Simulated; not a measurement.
# BrBi2O4Yb, PBE: a self-consistent calculation at fixed positions

Program: an electronic-structure code (development build), plane waves with its own PAW datasets. The cell is a known structure type with other elements put in, then strained and with its atoms displaced. It was generated, and needn't be a real material.

## Input

Lengths are in Å, energies in eV and positions fractional. Keys for the starting density, mixing and convergence are left out.

```yaml
crystal:
  lattice:
    - [3.871007, 0.014811, -0.025408]
    - [0.014811, 3.941001, 0.060376]
    - [-0.058794, 0.139712, 9.138129]
  atoms:
    - { symbol: Br, position: [0.003899, 0.99664, 0.496047] }
    - { symbol: Bi, position: [0.501737, 0.506608, 0.71414] }
    - { symbol: Bi, position: [0.487574, 0.508794, 0.278434] }
    - { symbol: O, position: [0.494579, 0.99479, 0.851048] }
    - { symbol: O, position: [0.986352, 0.505475, 0.850405] }
    - { symbol: O, position: [0.497791, 0.001013, 0.156883] }
    - { symbol: O, position: [0.991184, 0.490115, 0.153379] }
    - { symbol: Yb, position: [0.991111, 0.007372, 0.99998] }
kpoints:
  mp_grid: { grid: [5, 5, 2], shift: [0.0, 0.5, 0.0] }
magnetization:
  spin_polarized: false
scf:
  occupations: { method: fermi_dirac }
  lower_state_search: "off"
hamiltonian:
  pseudopotentials: { kind: paw }
  xc: pbe
basis:
  ecutwfc: 420
```

## Result

- Free energy: -43645.0743 eV per cell, -5455.6343 eV per atom (its zero depends on the PAW datasets)
- Energy extrapolated to zero smearing: -43644.9450 eV per cell
- Valence electrons: 85
- k-points at the start of the run: 26
- Spin: not polarised

Electrons near each atom are the smooth valence density's integral over a sphere (radii in Å: Br 1.40, Bi 1.40, O 0.95, Yb 1.40). The spheres may overlap, only waves up to 11 Å⁻¹ are summed, and the values aren't ionic charges.

| Atom | Electrons |
|---|---|
| Br 1 | 6.08 |
| Bi 2 | 12.63 |
| Bi 3 | 12.72 |
| O 4 | 5.63 |
| O 5 | 5.63 |
| O 6 | 5.66 |
| O 7 | 5.66 |
| Yb 8 | 21.97 |

Long-wave Fourier components of the smooth valence density, as its integral over the cell times exp(-iG·r), in electrons:

| h k l | d, Å | Re | Im |
|---|---|---|---|
| 0 0 1 | 9.134 | 24.3 | -0.54 |
| 0 0 2 | 4.567 | -2.59 | -0.39 |
| 0 1 0 | 3.939 | 3.28 | 0.17 |
| 1 0 0 | 3.871 | 3.26 | 0.76 |
| 0 1 1 | 3.659 | 17.6 | -1.18 |
| 1 0 -1 | 3.581 | 18.8 | 1.44 |
| 0 1 -1 | 3.578 | 18.3 | -0.99 |
| 1 0 1 | 3.547 | 17.1 | 1.52 |
| 0 0 3 | 3.045 | 5.08 | 1.40 |
| 0 1 2 | 3.029 | 33.1 | -0.49 |
| 1 0 -2 | 2.972 | 33.2 | 0.50 |
| 0 1 -2 | 2.939 | 33.3 | -2.18 |
| 1 0 2 | 2.934 | 33.2 | 1.87 |
| 1 1 0 | 2.772 | 15.3 | -1.11 |

This state isn't known to be the ground state.
